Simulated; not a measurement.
# Mg2Sb2Sr, PBE: a self-consistent calculation at fixed positions

Program: an electronic-structure code (development build), plane waves with its own PAW datasets. The cell is a slab in vacuum. It was generated, and needn't be a real material.

## Input

Lengths are in Å, energies in eV and positions fractional. Keys for the starting density, mixing and convergence are left out.

```yaml
crystal:
  lattice:
    - [4.748347, 0.0, 0.0]
    - [-2.529308, -8.790311, 0.0]
    - [0.0, 0.0, 19.87888013]
  atoms:
    - { symbol: Mg, position: [0.098418, 0.71429, 0.50528653] }
    - { symbol: Mg, position: [0.470119, 0.496484, 0.51513941] }
    - { symbol: Sb, position: [0.974804, 0.469195, 0.57241052] }
    - { symbol: Sb, position: [0.647303, 0.774018, 0.42758948] }
    - { symbol: Sr, position: [0.83589, 0.158272, 0.5003394] }
kpoints:
  mp_grid: { grid: [4, 2, 1], shift: [0.5, 0.5, 0.0] }
magnetization:
  spin_polarized: false
scf:
  occupations: { method: fermi_dirac }
  lower_state_search: "off"
hamiltonian:
  pseudopotentials: { kind: paw }
  xc: pbe
efield:
  axis: 3
  dipole_correction: true
  amplitude: 0.028
basis:
  ecutwfc: 420
```

## Result

- Free energy: -20360.2064 eV per cell, -4072.0413 eV per atom (its zero depends on the PAW datasets)
- Energy extrapolated to zero smearing: -20360.1567 eV per cell
- Valence electrons: 60
- k-points at the start of the run: 4
- Spin: not polarised

Electrons near each atom are the smooth valence density's integral over a sphere (radii in Å: Mg 1.40, Sb 1.40, Sr 1.40). The spheres may overlap, only waves up to 11 Å⁻¹ are summed, and the values aren't ionic charges.

| Atom | Electrons |
|---|---|
| Mg 1 | 8.99 |
| Mg 2 | 9.01 |
| Sb 3 | 13.32 |
| Sb 4 | 13.06 |
| Sr 5 | 7.94 |

Long-wave Fourier components of the smooth valence density, as its integral over the cell times exp(-iG·r), in electrons:

| h k l | d, Å | Re | Im |
|---|---|---|---|
| 0 0 1 | 19.879 | -55.9 | 1.27 |
| 0 0 2 | 9.939 | 45.2 | -2.45 |
| 0 1 0 | 8.790 | -18.5 | 13.0 |
| 0 1 1 | 8.039 | 24.2 | -19.7 |
| 0 1 -1 | 8.039 | 10.0 | -3.84 |
| 0 0 3 | 6.626 | -31.1 | 3.48 |
| 0 1 2 | 6.585 | -25.4 | 22.3 |
| 0 1 -2 | 6.585 | -1.23 | -5.39 |
| 0 1 3 | 5.291 | 22.2 | -20.7 |
| 0 1 -3 | 5.291 | -5.49 | 12.4 |
| 0 0 4 | 4.970 | 17.5 | -4.34 |
| 1 -1 0 | 4.604 | -4.55 | 10.7 |
| 1 0 0 | 4.563 | 6.62 | 10.6 |
| 1 -1 1 | 4.485 | 7.62 | -17.8 |

This state isn't known to be the ground state.
